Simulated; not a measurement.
# ZrAs, PBE0 with spin-orbit coupling: a self-consistent calculation at fixed positions

Program: an electronic-structure code (development build), plane waves with its own PAW datasets. The cell is a known structure type with other elements put in, then strained and with its atoms displaced. It was generated, and needn't be a real material.

## Input

Lengths are in Å, energies in eV and positions fractional. Keys for the starting density, mixing and convergence are left out.

```yaml
crystal:
  lattice:
    - [-0.032525, 2.837027, 2.733929]
    - [2.746496, 0.036596, 2.664807]
    - [2.780296, 2.801706, 0.002796]
  atoms:
    - { symbol: Zr, position: [0.484862, 0.531579, 0.494576] }
    - { symbol: As, position: [0.006728, 0.061281, 0.992524] }
kpoints:
  mp_grid: { grid: [3, 4, 3], shift: [0, 0, 0] }
magnetization:
  noncollinear: true
  spin_orbit: true
scf:
  occupations: { method: fermi_dirac }
hamiltonian:
  pseudopotentials: { kind: paw_fr }
  xc: pbe0
basis:
  ecutwfc: 420
```

## Result

The hybrid ran on the mesh above. Its free energy and density were then corrected to a 6×6×6 mesh, by adding the change that a PBE run showed between the two meshes.

- Free energy: -9043.5773 eV per cell, -4521.7886 eV per atom (its zero depends on the PAW datasets)
- Valence electrons: 27
- k-points at the start of the run: 19
- Spin: spinor wavefunctions, with every site's spin moment under 0.01 μB

Electrons near each atom are the smooth valence density's integral over a sphere (radii in Å: Zr 1.40, As 1.40). The spheres may overlap, only waves up to 11 Å⁻¹ are summed, and the values aren't ionic charges.

| Atom | Electrons |
|---|---|
| Zr 1 | 9.94 |
| As 2 | 14.41 |

Long-wave Fourier components of the smooth valence density, as its integral over the cell times exp(-iG·r), in electrons:

| h k l | d, Å | Re | Im |
|---|---|---|---|
| 1 0 0 | 3.239 | 4.28 | -1.07 |
| 1 1 1 | 3.187 | 3.51 | -3.51 |
| 0 0 1 | 3.183 | 4.26 | 0.28 |
| 0 1 0 | 3.131 | 3.63 | -2.72 |
| 1 0 1 | 2.800 | 14.9 | 0.74 |
| 0 1 1 | 2.779 | 14.3 | -4.03 |
| 1 1 0 | 2.697 | 13.5 | -4.37 |
| 1 1 2 | 1.974 | 9.73 | -2.43 |
| 1 -1 0 | 1.972 | 9.57 | 3.26 |
| 2 1 1 | 1.968 | 9.41 | -2.82 |
| 1 0 -1 | 1.959 | 9.93 | -0.45 |
| 0 1 -1 | 1.917 | 8.99 | -3.53 |
| 1 2 1 | 1.912 | 7.63 | -5.47 |
| 2 0 1 | 1.698 | 3.79 | -0.70 |

This state isn't known to be the ground state.
